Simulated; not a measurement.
# NOH3, PBE0: a self-consistent calculation at fixed positions

Program: an electronic-structure code (development build), plane waves with its own PAW datasets. The system is an isolated atom, molecule or cluster in a periodic box.

## Input

Lengths are in Å, energies in eV and positions fractional. Keys for the starting density, mixing and convergence are left out.

```yaml
crystal:
  lattice:
    - [11.061568, 0.0, 0.0]
    - [0.0, 11.530597, 0.0]
    - [0.0, 0.0, 11.360679]
  atoms:
    - { symbol: "N", position: [0.505486713, 0.574259243, 0.482909612], spin: 0.5 }
    - { symbol: O, position: [0.574376476, 0.498270809, 0.432382081], spin: 0.5 }
    - { symbol: H, position: [0.486199147, 0.548217156, 0.569787108] }
    - { symbol: H, position: [0.425623524, 0.571121393, 0.430212892] }
    - { symbol: H, position: [0.523210767, 0.425740757, 0.438255347] }
kpoints:
  mp_grid: { grid: [1, 1, 1], shift: [0, 0, 0] }
magnetization:
  spin_polarized: true
scf:
  occupations: { method: fermi_dirac, width: 0.0501 }
hamiltonian:
  pseudopotentials: { kind: paw }
  xc: pbe0
basis:
  ecutwfc: 420
total_charge: 1
```

## Result

- Free energy: -988.6219 eV per cell, -197.7244 eV per atom (its zero depends on the PAW datasets)
- Valence electrons: 13
- k-points at the start of the run: 1
- Spin: collinear
- Total spin moment of the cell: about 1.0 μB

Electrons near each atom are the smooth valence density's integral over a sphere (radii in Å: N 1.02, O 0.95, H 0.66). The spheres may overlap, only waves up to 11 Å⁻¹ are summed, and the values aren't ionic charges. The spin moments are the program's own, from other spheres that don't overlap.

| Atom | Electrons | Spin moment, μB |
|---|---|---|
| N 1 | 5.49 | 0.25 |
| O 2 | 6.05 | 0.06 |
| H 3 | 0.86 | 0.01 |
| H 4 | 0.85 | 0.01 |
| H 5 | 0.89 | 0.04 |

Long-wave Fourier components of the smooth valence density, as its integral over the cell times exp(-iG·r), in electrons:

| h k l | d, Å | Re | Im |
|---|---|---|---|
| 0 1 0 | 11.531 | -12.0 | 2.28 |
| 0 0 1 | 11.361 | -11.9 | -3.20 |
| 1 0 0 | 11.062 | -11.9 | 2.58 |
| 0 1 1 | 8.093 | 11.1 | 0.86 |
| 0 1 -1 | 8.093 | 10.9 | -5.23 |
| 1 1 0 | 7.982 | 11.2 | -4.73 |
| 1 -1 0 | 7.982 | 10.8 | -0.34 |
| 1 0 1 | 7.925 | 12.0 | 0.53 |
| 1 0 -1 | 7.925 | 9.93 | -5.13 |
| 1 1 1 | 6.531 | -11.4 | 1.61 |
| 1 1 -1 | 6.531 | -9.11 | 7.12 |
| 1 -1 1 | 6.531 | -10.8 | -2.47 |
| 1 -1 -1 | 6.531 | -9.04 | 2.78 |
| 0 2 0 | 5.765 | 9.48 | -3.74 |

This state isn't known to be the ground state.
